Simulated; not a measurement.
# Nb2C2, BLYP: a self-consistent calculation at fixed positions

Program: an electronic-structure code (development build), plane waves with its own PAW datasets. The cell is strained, with displaced atoms. It was generated, and needn't be a real material.

## Input

Lengths are in Å, energies in eV and positions fractional. Keys for the starting density, mixing and convergence are left out.

```yaml
crystal:
  lattice:
    - [-2.2384, 0.002763, 2.23615]
    - [2.23677, 0.008877, 2.23452]
    - [0.006114, 4.476124, 0.01164]
  atoms:
    - { symbol: Nb, position: [0.005884, 0.990798, 0.007706] }
    - { symbol: Nb, position: [0.505767, 0.502274, 0.505622] }
    - { symbol: C, position: [0.012346, 0.973622, 0.509421] }
    - { symbol: C, position: [0.489933, 0.507715, 0.994435] }
kpoints:
  mp_grid: { grid: [6, 6, 4], shift: [0.5, 0.0, 0.5] }
magnetization:
  spin_polarized: false
scf:
  occupations: { method: fermi_dirac, width: 0.0483 }
  lower_state_search: "off"
hamiltonian:
  pseudopotentials: { kind: paw }
  xc: blyp
basis:
  ecutwfc: 420
```

## Result

- Free energy: -9635.5742 eV per cell, -2408.8935 eV per atom (its zero depends on the PAW datasets)
- Energy extrapolated to zero smearing: -9635.5673 eV per cell
- Valence electrons: 34
- k-points at the start of the run: 72
- Spin: not polarised

Electrons near each atom are the smooth valence density's integral over a sphere (radii in Å: Nb 1.40, C 1.06). The spheres may overlap, only waves up to 11 Å⁻¹ are summed, and the values aren't ionic charges.

| Atom | Electrons |
|---|---|
| Nb 1 | 11.71 |
| Nb 2 | 11.72 |
| C 3 | 4.05 |
| C 4 | 4.05 |

Long-wave Fourier components of the smooth valence density, as its integral over the cell times exp(-iG·r), in electrons:

| h k l | d, Å | Re | Im |
|---|---|---|---|
| 0 0 1 | 4.476 | 0.00 | 0.18 |
| 1 0 0 | 3.164 | 0.00 | -0.38 |
| 0 1 0 | 3.162 | -0.05 | 1.09 |
| 0 1 1 | 2.589 | 7.22 | -0.43 |
| 1 0 1 | 2.586 | 7.20 | -0.82 |
| 1 0 -1 | 2.582 | 7.19 | 0.04 |
| 0 1 -1 | 2.576 | 7.19 | 0.43 |
| 0 0 2 | 2.238 | 12.3 | -0.84 |
| 1 -1 0 | 2.238 | 12.2 | -0.74 |
| 1 1 0 | 2.235 | 12.3 | 0.03 |
| 1 1 1 | 2.004 | 0.01 | 0.24 |
| 1 -1 -1 | 2.004 | 0.01 | 0.12 |
| 1 -1 1 | 1.999 | 0.01 | 0.27 |
| 1 1 -1 | 1.996 | 0.01 | 0.09 |

This state isn't known to be the ground state.
